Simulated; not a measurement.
# URu3B2, PBE: a self-consistent calculation at fixed positions

Program: an electronic-structure code (development build), plane waves with its own PAW datasets. The cell matches entry 1510825 of the Crystallography Open Database, at 1.030 times its volume per atom.

## Input

Lengths are in Å, energies in eV and positions fractional. Keys for the starting density, mixing and convergence are left out.

```yaml
crystal:
  lattice:
    - [5.529832, 0.0, 0.0]
    - [-2.764916, 4.78898, 0.0]
    - [0.0, 0.0, 2.989099]
  atoms:
    - { symbol: U, position: [0.0, 0.0, 0.0] }
    - { symbol: Ru, position: [0.5, 0.0, 0.5] }
    - { symbol: Ru, position: [0.5, 0.5, 0.5] }
    - { symbol: Ru, position: [0.0, 0.5, 0.5] }
    - { symbol: B, position: [0.3333, 0.6667, 0.0] }
    - { symbol: B, position: [0.6666, 0.3333, 0.0] }
kpoints:
  mp_grid: { grid: [4, 4, 6], shift: [0.0, 0.0, 0.0] }
magnetization:
  spin_polarized: false
scf:
  occupations: { method: fermi_dirac }
  lower_state_search: "off"
hamiltonian:
  pseudopotentials: { kind: paw }
  xc: pbe
basis:
  ecutwfc: 420
```

## Result

- Free energy: -32041.0897 eV per cell, -5340.1816 eV per atom (its zero depends on the PAW datasets)
- Energy extrapolated to zero smearing: -32040.9891 eV per cell
- Valence electrons: 68
- k-points at the start of the run: 28
- Spin: not polarised

Electrons near each atom are the smooth valence density's integral over a sphere (radii in Å: U 1.40, Ru 1.40, B 1.15). The spheres may overlap, only waves up to 11 Å⁻¹ are summed, and the values aren't ionic charges.

| Atom | Electrons |
|---|---|
| U 1 | 10.96 |
| Ru 2 | 15.54 |
| Ru 3 | 15.54 |
| Ru 4 | 15.54 |
| B 5 | 3.19 |
| B 6 | 3.19 |

Long-wave Fourier components of the smooth valence density, as the integral over the cell of the density times exp(-iG·r), in electrons:

| h k l | d, Å | Re | Im |
|---|---|---|---|
| 0 1 0 | 4.789 | -5.74 | 0.00 |
| 1 0 0 | 4.789 | -5.74 | 0.00 |
| 1 -1 0 | 4.789 | -5.74 | 0.00 |
| 0 0 1 | 2.989 | -20.8 | 0.00 |
| 1 1 0 | 2.765 | -1.95 | 0.00 |
| 1 -2 0 | 2.765 | -1.95 | 0.00 |
| 2 -1 0 | 2.765 | -1.95 | 0.00 |
| 0 1 1 | 2.536 | 10.9 | 0.00 |
| 0 1 -1 | 2.536 | 10.9 | 0.00 |
| 1 0 1 | 2.536 | 10.9 | 0.00 |
| 1 0 -1 | 2.536 | 10.9 | 0.00 |
| 1 -1 1 | 2.536 | 10.9 | 0.00 |
| 1 -1 -1 | 2.536 | 10.9 | 0.00 |
| 0 2 0 | 2.394 | 25.0 | 0.00 |

This state isn't known to be the ground state.
